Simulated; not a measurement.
# S8Ba4Cd4, a composed functional: a self-consistent calculation at fixed positions

Program: an electronic-structure code (development build), plane waves with its own PAW datasets. The cell is a slab in vacuum. It was generated, and needn't be a real material.

## Input

Lengths are in Å, energies in eV and positions fractional. Keys for the starting density, mixing and convergence are left out.

```yaml
crystal:
  lattice:
    - [4.170332, 0.0, 0.0]
    - [0.018947, 13.852462, 0.0]
    - [0.0, 0.0, 18.456451]
  atoms:
    - { symbol: S, position: [0.263599, 0.265418, 0.362348] }
    - { symbol: S, position: [0.802954, 0.763833, 0.250839] }
    - { symbol: S, position: [0.236642, 0.246247, 0.152252] }
    - { symbol: S, position: [0.808696, 0.744225, 0.03866] }
    - { symbol: Ba, position: [0.74027, 0.355846, 0.250495] }
    - { symbol: Ba, position: [0.253206, 0.860759, 0.332077] }
    - { symbol: Ba, position: [0.787663, 0.159522, 0.053797] }
    - { symbol: Ba, position: [0.229498, 0.646102, 0.146928] }
    - { symbol: S, position: [0.709095, 0.029849, 0.290285] }
    - { symbol: S, position: [0.210686, 0.52796, 0.298714] }
    - { symbol: S, position: [0.737089, 0.479348, 0.094282] }
    - { symbol: S, position: [0.294275, 0.983981, 0.105682] }
    - { symbol: Cd, position: [0.238408, 0.114028, 0.254051] }
    - { symbol: Cd, position: [0.766718, 0.597718, 0.345574] }
    - { symbol: Cd, position: [0.255689, 0.398468, 0.051301] }
    - { symbol: Cd, position: [0.777131, 0.906617, 0.150271] }
kpoints:
  mp_grid: { grid: [4, 2, 1], shift: [0.5, 0.5, 0.0] }
magnetization:
  spin_polarized: false
scf:
  occupations: { method: fermi_dirac }
  lower_state_search: "off"
hamiltonian:
  pseudopotentials: { kind: paw }
  xc: { exchange: { pbe: 0.81, b88: 0.19 }, correlation: lyp }
basis:
  ecutwfc: 420
```

## Result

- Free energy: -64060.5677 eV per cell, -4003.7855 eV per atom (its zero depends on the PAW datasets)
- Energy extrapolated to zero smearing: -64060.3757 eV per cell
- Valence electrons: 168
- k-points at the start of the run: 4
- Spin: not polarised

Electrons near each atom are the smooth valence density's integral over a sphere (radii in Å: S 1.32, Ba 1.40, Cd 1.40). The spheres may overlap, only waves up to 11 Å⁻¹ are summed, and the values aren't ionic charges.

| Atom | Electrons |
|---|---|
| S 1 | 5.06 |
| S 2 | 5.39 |
| S 3 | 5.39 |
| S 4 | 5.05 |
| Ba 5 | 7.37 |
| Ba 6 | 7.39 |
| Ba 7 | 7.35 |
| Ba 8 | 7.37 |
| S 9 | 5.36 |
| S 10 | 5.41 |
| S 11 | 5.33 |
| S 12 | 5.32 |
| Cd 13 | 18.74 |
| Cd 14 | 18.77 |
| Cd 15 | 18.71 |
| Cd 16 | 18.70 |

Long-wave Fourier components of the smooth valence density, as its integral over the cell times exp(-iG·r), in electrons:

| h k l | d, Å | Re | Im |
|---|---|---|---|
| 0 0 1 | 18.456 | 40.3 | -122 |
| 0 1 0 | 13.852 | -1.32 | -3.26 |
| 0 1 1 | 11.079 | 3.37 | -17.4 |
| 0 1 -1 | 11.079 | 0.65 | -3.55 |
| 0 0 2 | 9.228 | -34.7 | -24.0 |
| 0 1 2 | 7.680 | -26.9 | -19.7 |
| 0 1 -2 | 7.680 | -12.8 | 8.50 |
| 0 2 0 | 6.926 | 11.5 | -0.29 |
| 0 2 1 | 6.485 | -5.24 | 13.9 |
| 0 2 -1 | 6.485 | 11.0 | 33.7 |
| 0 0 3 | 6.152 | 24.1 | -13.0 |
| 0 1 3 | 5.623 | -22.0 | 14.7 |
| 0 1 -3 | 5.623 | -31.2 | -24.0 |
| 0 2 2 | 5.540 | 24.0 | 17.2 |

This state isn't known to be the ground state.
